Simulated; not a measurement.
# Cr2Cl2Zn2, a composed functional: a self-consistent calculation at fixed positions

Program: an electronic-structure code (development build), plane waves with its own PAW datasets. The cell is a known structure type with other elements put in, at an estimated volume. It was generated, and needn't be a real material.

## Input

Lengths are in Å, energies in eV and positions fractional. Keys for the starting density, mixing and convergence are left out.

```yaml
crystal:
  lattice:
    - [3.98972285, 0.0, 0.0]
    - [0.0, 8.35625274, 0.0]
    - [0.0, 0.0, 3.48520203]
  atoms:
    - { symbol: Cr, position: [0.25, 0.11568, 0.75], spin: 3.0 }
    - { symbol: Cr, position: [0.75, 0.88432, 0.25], spin: -3.0 }
    - { symbol: Cl, position: [0.25, 0.33003, 0.25] }
    - { symbol: Cl, position: [0.75, 0.66997, 0.75] }
    - { symbol: Zn, position: [0.25, 0.95168, 0.25] }
    - { symbol: Zn, position: [0.75, 0.04832, 0.75] }
kpoints:
  mp_grid: { grid: [5, 2, 5], shift: [0, 0, 0] }
magnetization:
  spin_polarized: true
scf:
  occupations: { method: fermi_dirac }
hamiltonian:
  pseudopotentials: { kind: paw }
  xc: { preset: r2scan0, exx: 0.289 }
basis:
  ecutwfc: 500
```

## Result

- Free energy: -15571.4650 eV per cell, -2595.2442 eV per atom (its zero depends on the PAW datasets)
- Energy extrapolated to zero smearing: -15571.4645 eV per cell
- Valence electrons: 66
- k-points at the start of the run: 18
- Spin: collinear
- Total spin moment of the cell: about 0.0 μB

Electrons near each atom are the smooth valence density's integral over a sphere (radii in Å: Cr 1.40, Cl 1.28, Zn 1.40). The spheres may overlap, only waves up to 11 Å⁻¹ are summed, and the values aren't ionic charges. The spin moments are the program's own, from other spheres that don't overlap.

| Atom | Electrons | Spin moment, μB |
|---|---|---|
| Cr 1 | 13.97 | 3.11 |
| Cr 2 | 13.97 | -3.11 |
| Cl 3 | 6.21 | 0.00 |
| Cl 4 | 6.21 | 0.00 |
| Zn 5 | 12.34 | -0.02 |
| Zn 6 | 12.34 | 0.02 |

Long-wave Fourier components of the smooth valence density, as its integral over the cell times exp(-iG·r), in electrons:

| h k l | d, Å | Re | Im |
|---|---|---|---|
| 0 1 0 | 8.356 | 34.9 | 0.00 |
| 0 2 0 | 4.178 | 13.6 | 0.00 |
| 1 1 0 | 3.600 | -15.8 | 0.00 |
| 1 -1 0 | 3.600 | 15.8 | 0.00 |
| 0 1 1 | 3.217 | 11.4 | 0.00 |
| 0 1 -1 | 3.217 | -11.4 | 0.00 |
| 1 2 0 | 2.885 | -3.33 | 0.00 |
| 1 -2 0 | 2.885 | 3.33 | 0.00 |
| 0 3 0 | 2.785 | 6.30 | 0.00 |
| 0 2 1 | 2.676 | 31.2 | 0.00 |
| 0 2 -1 | 2.676 | -31.2 | 0.00 |
| 1 0 1 | 2.625 | -3.97 | 0.00 |
| 1 0 -1 | 2.625 | 3.97 | 0.00 |
| 1 1 1 | 2.504 | 0.37 | 0.00 |

This state isn't known to be the ground state.
